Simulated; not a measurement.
# SrPb3Ba2Al2Ge2H2, PBE: a self-consistent calculation at fixed positions

Program: an electronic-structure code (development build), plane waves with its own PAW datasets. The cell is a stack of two films. It was generated, and needn't be a real material.

## Input

Lengths are in Å, energies in eV and positions fractional. Keys for the starting density, mixing and convergence are left out.

```yaml
crystal:
  lattice:
    - [5.295984, 0.02138, 0.066693]
    - [-0.030637, -7.471386, 0.000522]
    - [0.113988, -0.000622, 8.843313]
  atoms:
    - { symbol: Sr, position: [0.417896, 0.470424, 0.096191] }
    - { symbol: Pb, position: [0.90077, 0.715808, 0.288389] }
    - { symbol: Pb, position: [0.364348, 0.951468, 0.087482] }
    - { symbol: Pb, position: [0.892397, 0.227963, 0.290309] }
    - { symbol: Ba, position: [0.113089, 0.34259, 0.55675] }
    - { symbol: Ba, position: [0.105049, 0.868246, 0.811471] }
    - { symbol: Al, position: [0.657748, 0.02701, 0.545502] }
    - { symbol: Al, position: [0.643715, 0.53565, 0.826558] }
    - { symbol: Ge, position: [0.563937, 0.700967, 0.54836] }
    - { symbol: Ge, position: [0.540236, 0.212376, 0.816902] }
    - { symbol: H, position: [0.974009, 0.036189, 0.557669] }
    - { symbol: H, position: [0.970575, 0.533497, 0.820344] }
kpoints:
  mp_grid: { grid: [4, 3, 2], shift: [0.5, 0.0, 0.0] }
magnetization:
  spin_polarized: false
scf:
  occupations: { method: fermi_dirac }
  lower_state_search: "off"
hamiltonian:
  pseudopotentials: { kind: paw }
  xc: pbe
basis:
  ecutwfc: 420
```

## Result

- Free energy: -60858.5321 eV per cell, -5071.5443 eV per atom (its zero depends on the PAW datasets)
- Energy extrapolated to zero smearing: -60858.4507 eV per cell
- Valence electrons: 108
- k-points at the start of the run: 12
- Spin: not polarised

Electrons near each atom are the smooth valence density's integral over a sphere (radii in Å: Sr 1.40, Pb 1.40, Ba 1.40, Al 1.40, Ge 1.40, H 0.66). The spheres may overlap, only waves up to 11 Å⁻¹ are summed, and the values aren't ionic charges.

| Atom | Electrons |
|---|---|
| Sr 1 | 8.08 |
| Pb 2 | 11.95 |
| Pb 3 | 11.99 |
| Pb 4 | 12.09 |
| Ba 5 | 7.44 |
| Ba 6 | 7.41 |
| Al 7 | 2.07 |
| Al 8 | 2.15 |
| Ge 9 | 12.81 |
| Ge 10 | 12.84 |
| H 11 | 0.69 |
| H 12 | 0.66 |

Long-wave Fourier components of the smooth valence density, as its integral over the cell times exp(-iG·r), in electrons:

| h k l | d, Å | Re | Im |
|---|---|---|---|
| 0 0 1 | 8.841 | -1.86 | -5.39 |
| 0 1 0 | 7.471 | 2.78 | 1.00 |
| 0 1 1 | 5.707 | 14.9 | -3.74 |
| 0 1 -1 | 5.706 | 4.41 | -8.38 |
| 1 0 0 | 5.295 | -9.00 | 4.08 |
| 1 0 1 | 4.594 | -6.33 | -30.9 |
| 1 0 -1 | 4.492 | -16.8 | 2.80 |
| 0 0 2 | 4.421 | -8.49 | -2.68 |
| 1 -1 0 | 4.337 | -0.20 | -4.99 |
| 1 1 0 | 4.303 | 0.10 | -5.91 |
| 1 -1 1 | 3.926 | -3.34 | -22.4 |
| 1 1 1 | 3.901 | -1.58 | 13.3 |
| 1 -1 -1 | 3.862 | -18.9 | -22.7 |
| 1 1 -1 | 3.838 | 16.1 | 9.03 |

This state isn't known to be the ground state.
